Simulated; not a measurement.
# Se4Li2Mn2, PBE: a self-consistent calculation at fixed positions

Program: an electronic-structure code (development build), plane waves with its own PAW datasets. The cell is a known structure type with other elements put in, at an estimated volume. It was generated, and needn't be a real material.

## Input

Lengths are in Å, energies in eV and positions fractional. Keys for the starting density, mixing and convergence are left out.

```yaml
crystal:
  lattice:
    - [3.27095569, 1.66162213, 0.0]
    - [-3.27095569, 4.98486638, 0.0]
    - [-0.66203437, 1.66162213, -6.17616773]
  atoms:
    - { symbol: Se, position: [0.0195, 0.2585, 0.205] }
    - { symbol: Se, position: [0.5195, 0.7585, 0.205] }
    - { symbol: Se, position: [0.4805, 0.2415, 0.795] }
    - { symbol: Se, position: [0.9805, 0.7415, 0.795] }
    - { symbol: Li, position: [0.0, 0.5, 0.5] }
    - { symbol: Li, position: [0.5, 0.0, 0.5] }
    - { symbol: Mn, position: [0.0, 0.0, 0.0], spin: 4.5 }
    - { symbol: Mn, position: [0.5, 0.5, 0.0], spin: -4.5 }
kpoints:
  mp_grid: { grid: [5, 3, 3], shift: [0.0, 0.5, 0.0] }
magnetization:
  spin_polarized: true
scf:
  occupations: { method: fermi_dirac, width: 0.0494 }
hamiltonian:
  pseudopotentials: { kind: paw }
  xc: pbe
basis:
  ecutwfc: 420
```

## Result

- Free energy: -30087.5617 eV per cell, -3760.9452 eV per atom (its zero depends on the PAW datasets)
- Energy extrapolated to zero smearing: -30087.5568 eV per cell
- Valence electrons: 100
- k-points at the start of the run: 23
- Spin: collinear
- Total spin moment of the cell: about 0.0 μB

Electrons near each atom are the smooth valence density's integral over a sphere (radii in Å: Se 1.40, Li 1.40, Mn 1.40). The spheres may overlap, only waves up to 11 Å⁻¹ are summed, and the values aren't ionic charges. The spin moments are the program's own, from other spheres that don't overlap.

| Atom | Electrons | Spin moment, μB |
|---|---|---|
| Se 1 | 15.36 | -0.01 |
| Se 2 | 15.36 | 0.01 |
| Se 3 | 15.36 | 0.01 |
| Se 4 | 15.36 | -0.01 |
| Li 5 | 2.66 | -0.01 |
| Li 6 | 2.66 | 0.01 |
| Mn 7 | 15.00 | 2.90 |
| Mn 8 | 15.00 | -2.90 |

Long-wave Fourier components of the smooth valence density, as its integral over the cell times exp(-iG·r), in electrons:

| h k l | d, Å | Re | Im |
|---|---|---|---|
| 0 0 1 | 6.176 | 38.1 | 0.00 |
| 1 -1 0 | 3.252 | 21.2 | 0.00 |
| 0 0 2 | 3.088 | -12.8 | 0.00 |
| 1 -1 -1 | 3.013 | -16.7 | 0.00 |
| 1 1 0 | 2.910 | 9.37 | 0.00 |
| 0 2 1 | 2.910 | 9.33 | 0.00 |
| 1 1 1 | 2.847 | -18.3 | 0.00 |
| 0 2 0 | 2.847 | -18.3 | 0.00 |
| 1 -1 1 | 2.759 | 63.4 | 0.00 |
| 1 1 -1 | 2.460 | 55.1 | 0.00 |
| 0 2 2 | 2.460 | 55.1 | 0.00 |
| 1 -1 -2 | 2.369 | -7.39 | 0.00 |
| 1 1 2 | 2.350 | 0.48 | 0.00 |
| 0 2 -1 | 2.350 | 0.47 | 0.00 |

This state isn't known to be the ground state.
